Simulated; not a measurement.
# EuPd3B, PBE: a self-consistent calculation at fixed positions

Program: an electronic-structure code (development build), plane waves with its own PAW datasets. The cell is strained, with displaced atoms. It was generated, and needn't be a real material.

## Input

Lengths are in Å, energies in eV and positions fractional. Keys for the starting density, mixing and convergence are left out.

```yaml
crystal:
  lattice:
    - [4.323984, -0.004248, 0.004058]
    - [-0.004248, 4.325273, -0.001671]
    - [0.004058, -0.001671, 4.313264]
  atoms:
    - { symbol: Eu, position: [0.998132, 0.013592, 0.019996] }
    - { symbol: Pd, position: [0.991998, 0.507499, 0.521332] }
    - { symbol: Pd, position: [0.501301, 0.013021, 0.479486] }
    - { symbol: Pd, position: [0.485074, 0.49387, 0.982572] }
    - { symbol: B, position: [0.462041, 0.50645, 0.476716] }
kpoints:
  mp_grid: { grid: [4, 4, 4], shift: [0.0, 0.0, 0.0] }
magnetization:
  spin_polarized: false
scf:
  occupations: { method: fermi_dirac }
  lower_state_search: "off"
hamiltonian:
  pseudopotentials: { kind: paw }
  xc: pbe
basis:
  ecutwfc: 420
```

## Result

- Free energy: -29836.9389 eV per cell, -5967.3878 eV per atom (its zero depends on the PAW datasets)
- Energy extrapolated to zero smearing: -29836.4663 eV per cell
- Valence electrons: 74
- k-points at the start of the run: 36
- Spin: not polarised

Electrons near each atom are the smooth valence density's integral over a sphere (radii in Å: Eu 1.40, Pd 1.40, B 1.15). The spheres may overlap, only waves up to 11 Å⁻¹ are summed, and the values aren't ionic charges.

| Atom | Electrons |
|---|---|
| Eu 1 | 14.79 |
| Pd 2 | 17.46 |
| Pd 3 | 17.44 |
| Pd 4 | 17.44 |
| B 5 | 3.08 |

Long-wave Fourier components of the smooth valence density, as its integral over the cell times exp(-iG·r), in electrons:

| h k l | d, Å | Re | Im |
|---|---|---|---|
| 0 1 0 | 4.325 | -4.08 | -2.05 |
| 1 0 0 | 4.324 | -3.91 | -0.86 |
| 0 0 1 | 4.313 | -3.92 | -0.22 |
| 1 -1 0 | 3.061 | -0.73 | -0.01 |
| 1 0 1 | 3.057 | -0.67 | -0.54 |
| 0 1 -1 | 3.055 | -0.48 | 4.47 |
| 1 1 0 | 3.055 | -0.81 | 2.16 |
| 0 1 1 | 3.053 | -0.98 | -6.33 |
| 1 0 -1 | 3.051 | -0.71 | -2.12 |
| 1 -1 1 | 2.498 | 36.2 | 2.59 |
| 1 -1 -1 | 2.494 | 35.9 | 2.79 |
| 1 1 1 | 2.494 | 35.9 | -0.47 |
| 1 1 -1 | 2.492 | 36.0 | -0.22 |
| 0 2 0 | 2.163 | 31.7 | -2.66 |

This state isn't known to be the ground state.
